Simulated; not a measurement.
# Sb4V2O10, r2SCAN: a self-consistent calculation at fixed positions

Program: an electronic-structure code (development build), plane waves with its own PAW datasets. The cell matches entry 9004154 of the Crystallography Open Database, at 1.000 times its volume per atom.

## Input

Lengths are in Å, energies in eV and positions fractional. Keys for the starting density, mixing and convergence are left out.

```yaml
crystal:
  lattice:
    - [8.9945, 2.3962, 0.0]
    - [8.9945, -2.3962, 0.0]
    - [0.4937, 0.0, -5.4778]
  atoms:
    - { symbol: Sb, position: [0.88154, 0.44098, 0.8486] }
    - { symbol: Sb, position: [0.55902, 0.11846, 0.6514] }
    - { symbol: Sb, position: [0.11846, 0.55902, 0.1514] }
    - { symbol: Sb, position: [0.44098, 0.88154, 0.3486] }
    - { symbol: V, position: [0.37157, 0.62843, 0.75] }
    - { symbol: V, position: [0.62843, 0.37157, 0.25] }
    - { symbol: O, position: [0.0412, 0.9588, 0.75] }
    - { symbol: O, position: [0.9588, 0.0412, 0.25] }
    - { symbol: O, position: [0.5673, 0.5761, 0.978] }
    - { symbol: O, position: [0.4239, 0.4327, 0.522] }
    - { symbol: O, position: [0.4327, 0.4239, 0.022] }
    - { symbol: O, position: [0.5761, 0.5673, 0.478] }
    - { symbol: O, position: [0.6204, 0.792, 0.6488] }
    - { symbol: O, position: [0.208, 0.3796, 0.8512] }
    - { symbol: O, position: [0.3796, 0.208, 0.3512] }
    - { symbol: O, position: [0.792, 0.6204, 0.1488] }
kpoints:
  mp_grid: { grid: [4, 4, 4], shift: [0.0, 0.0, 0.0] }
magnetization:
  spin_polarized: false
scf:
  occupations: { method: tetrahedron }
  lower_state_search: "off"
hamiltonian:
  pseudopotentials: { kind: paw }
  xc: r2scan
basis:
  ecutwfc: 500
```

## Result

- Free energy: -37519.2997 eV per cell, -2344.9562 eV per atom (its zero depends on the PAW datasets)
- Valence electrons: 146
- k-points at the start of the run: 24
- Spin: not polarised

Electrons near each atom are the smooth valence density's integral over a sphere (radii in Å: Sb 1.40, V 1.40, O 0.95). The spheres may overlap, only waves up to 11 Å⁻¹ are summed, and the values aren't ionic charges.

| Atom | Electrons |
|---|---|
| Sb 1 | 13.31 |
| Sb 2 | 13.31 |
| Sb 3 | 13.31 |
| Sb 4 | 13.31 |
| V 5 | 13.84 |
| V 6 | 13.84 |
| O 7 | 5.75 |
| O 8 | 5.75 |
| O 9 | 5.80 |
| O 10 | 5.80 |
| O 11 | 5.80 |
| O 12 | 5.80 |
| O 13 | 5.79 |
| O 14 | 5.79 |
| O 15 | 5.79 |
| O 16 | 5.79 |

Long-wave Fourier components of the smooth valence density, as its integral over the cell times exp(-iG·r), in electrons:

| h k l | d, Å | Re | Im |
|---|---|---|---|
| 1 1 0 | 8.958 | 6.27 | 0.00 |
| 0 1 0 | 4.630 | -32.5 | 0.00 |
| 1 0 0 | 4.630 | -32.5 | 0.00 |
| 2 2 0 | 4.479 | 8.14 | 0.00 |
| 1 2 0 | 3.738 | 12.2 | 0.00 |
| 2 1 0 | 3.738 | 12.2 | 0.00 |
| 0 1 1 | 3.577 | -25.9 | 0.00 |
| 1 0 1 | 3.577 | 25.9 | 0.00 |
| 0 1 -1 | 3.496 | -22.9 | 0.00 |
| 1 0 -1 | 3.496 | 22.9 | 0.00 |
| 1 2 1 | 3.171 | -36.0 | 0.00 |
| 2 1 1 | 3.171 | 36.0 | 0.00 |
| 1 2 -1 | 3.010 | 39.0 | 0.00 |
| 2 1 -1 | 3.010 | -39.0 | 0.00 |

This state isn't known to be the ground state.
